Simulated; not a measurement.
# Sc2Si2Sm2, r2SCAN: a self-consistent calculation at fixed positions

Program: an electronic-structure code (development build), plane waves with its own PAW datasets. The cell matches entry 1536911 of the Crystallography Open Database, at 1.041 times its volume per atom.

## Input

Lengths are in Å, energies in eV and positions fractional. Keys for the starting density, mixing and convergence are left out.

```yaml
crystal:
  lattice:
    - [0.0, 4.311773, 0.0]
    - [4.311773, 0.0, 0.0]
    - [2.155887, 2.155887, -7.883806]
  atoms:
    - { symbol: Sc, position: [0.5, 0.0, 0.0] }
    - { symbol: Sc, position: [0.0, 0.5, 0.0] }
    - { symbol: Si, position: [0.12, 0.12, 0.76] }
    - { symbol: Si, position: [0.88, 0.88, 0.24] }
    - { symbol: Sm, position: [0.3249, 0.3249, 0.3502] }
    - { symbol: Sm, position: [0.6751, 0.6751, 0.6498] }
kpoints:
  mp_grid: { grid: [4, 4, 3], shift: [0.0, 0.0, 0.5] }
magnetization:
  spin_polarized: false
scf:
  occupations: { method: methfessel_paxton, width: 0.0212 }
hamiltonian:
  pseudopotentials: { kind: paw }
  xc: r2scan
basis:
  ecutwfc: 500
```

## Result

- Free energy: -22069.2604 eV per cell, -3678.2101 eV per atom (its zero depends on the PAW datasets)
- Energy extrapolated to zero smearing: -22069.2606 eV per cell
- Valence electrons: 62
- k-points at the start of the run: 26 (the crystal's symmetry wasn't imposed)
- Spin: not polarised

Electrons near each atom are the smooth valence density's integral over a sphere (radii in Å: Sc 1.40, Si 1.40, Sm 1.40). The spheres may overlap, only waves up to 11 Å⁻¹ are summed, and the values aren't ionic charges.

| Atom | Electrons |
|---|---|
| Sc 1 | 9.54 |
| Sc 2 | 9.54 |
| Si 3 | 3.34 |
| Si 4 | 3.34 |
| Sm 5 | 13.67 |
| Sm 6 | 13.67 |

Long-wave Fourier components of the smooth valence density, as its integral over the cell times exp(-iG·r), in electrons:

| h k l | d, Å | Re | Im |
|---|---|---|---|
| 0 0 1 | 7.884 | 3.51 | 0.00 |
| 0 1 1 | 4.159 | -7.00 | -0.01 |
| 1 0 1 | 4.159 | -7.00 | -0.01 |
| 0 1 0 | 4.159 | -7.00 | -0.01 |
| 1 0 0 | 4.159 | -7.00 | -0.01 |
| 0 0 2 | 3.942 | 4.55 | 0.00 |
| 0 1 2 | 3.333 | 16.9 | 0.01 |
| 1 0 2 | 3.333 | 16.9 | 0.01 |
| 0 1 -1 | 3.333 | 16.9 | 0.01 |
| 1 0 -1 | 3.333 | 16.9 | 0.01 |
| 1 -1 0 | 3.049 | 7.35 | 0.00 |
| 1 1 1 | 3.049 | 7.36 | 0.03 |
| 1 1 2 | 2.844 | -21.5 | -0.01 |
| 1 -1 1 | 2.844 | -21.5 | 0.00 |

This state isn't known to be the ground state.
